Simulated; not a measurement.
# F12Fe2Sn2, LDA: a self-consistent calculation at fixed positions

Program: an electronic-structure code (development build), plane waves with its own PAW datasets. The cell is a slab in vacuum. It was generated, and needn't be a real material.

## Input

Lengths are in Å, energies in eV and positions fractional. Keys for the starting density, mixing and convergence are left out.

```yaml
crystal:
  lattice:
    - [5.220781, 0.0, 0.0]
    - [2.610559, 4.894195, 0.0]
    - [0.0, 0.0, 24.53760244]
  atoms:
    - { symbol: F, position: [0.948683, 0.225228, 0.34640711] }
    - { symbol: F, position: [0.583705, 0.91869, 0.51886437] }
    - { symbol: F, position: [0.90704, 0.059256, 0.44612685] }
    - { symbol: F, position: [0.579834, 0.745698, 0.62257744] }
    - { symbol: F, position: [0.418564, 0.11787, 0.41386178] }
    - { symbol: F, position: [0.005922, 0.836056, 0.59056196] }
    - { symbol: F, position: [0.929908, 0.697663, 0.37150726] }
    - { symbol: F, position: [0.562445, 0.367417, 0.54896468] }
    - { symbol: F, position: [0.566638, 0.553076, 0.44499523] }
    - { symbol: F, position: [0.199497, 0.295099, 0.61901875] }
    - { symbol: F, position: [0.081222, 0.478799, 0.4736617] }
    - { symbol: F, position: [0.764085, 0.236311, 0.65359289] }
    - { symbol: Fe, position: [0.405534, 0.459457, 0.35925558], spin: 4.0 }
    - { symbol: Fe, position: [0.048293, 0.172097, 0.53518749], spin: 4.0 }
    - { symbol: Sn, position: [0.779392, 0.79972, 0.44737561] }
    - { symbol: Sn, position: [0.414045, 0.491513, 0.6196877] }
kpoints:
  mp_grid: { grid: [4, 4, 1], shift: [0.0, 0.5, 0.0] }
magnetization:
  spin_polarized: true
scf:
  occupations: { method: fermi_dirac, width: 0.0365 }
hamiltonian:
  pseudopotentials: { kind: paw }
  xc: lda
efield:
  axis: 3
  dipole_correction: true
basis:
  ecutwfc: 420
```

## Result

- Free energy: -30115.4197 eV per cell, -1882.2137 eV per atom (its zero depends on the PAW datasets)
- Energy extrapolated to zero smearing: -30115.3741 eV per cell
- Valence electrons: 144
- k-points at the start of the run: 8
- Spin: collinear
- Total spin moment of the cell: about 8.0 μB

Electrons near each atom are the smooth valence density's integral over a sphere (radii in Å: F 0.96, Fe 1.40, Sn 1.40). The spheres may overlap, only waves up to 11 Å⁻¹ are summed, and the values aren't ionic charges. The spin moments are the program's own, from other spheres that don't overlap.

| Atom | Electrons | Spin moment, μB |
|---|---|---|
| F 1 | 6.52 | 0.13 |
| F 2 | 6.67 | 0.02 |
| F 3 | 6.72 | 0.02 |
| F 4 | 6.63 | 0.00 |
| F 5 | 6.65 | 0.04 |
| F 6 | 6.58 | 0.03 |
| F 7 | 6.67 | 0.03 |
| F 8 | 6.72 | 0.03 |
| F 9 | 6.62 | 0.04 |
| F 10 | 6.68 | 0.02 |
| F 11 | 6.73 | 0.02 |
| F 12 | 6.68 | 0.00 |
| Fe 13 | 14.47 | 3.46 |
| Fe 14 | 14.49 | 3.50 |
| Sn 15 | 13.15 | 0.00 |
| Sn 16 | 12.93 | 0.00 |

Long-wave Fourier components of the smooth valence density, as its integral over the cell times exp(-iG·r), in electrons:

| h k l | d, Å | Re | Im |
|---|---|---|---|
| 0 0 1 | 24.538 | -117 | -2.00 |
| 0 0 2 | 12.269 | 53.7 | 1.81 |
| 0 0 3 | 8.179 | 7.49 | 0.02 |
| 0 0 4 | 6.134 | -34.8 | -0.42 |
| 0 0 5 | 4.907 | 24.3 | -2.98 |
| 0 1 0 | 4.894 | -13.4 | -13.8 |
| 0 1 1 | 4.800 | 9.96 | 11.9 |
| 0 1 -1 | 4.800 | 3.33 | 6.40 |
| 1 1 0 | 4.607 | 7.90 | 9.31 |
| 1 0 0 | 4.606 | -1.98 | 7.25 |
| 0 1 2 | 4.546 | 1.95 | -2.12 |
| 0 1 -2 | 4.546 | 15.5 | 2.81 |
| 1 1 1 | 4.527 | 4.96 | -0.38 |
| 1 1 -1 | 4.527 | -9.50 | -11.5 |

This state isn't known to be the ground state.
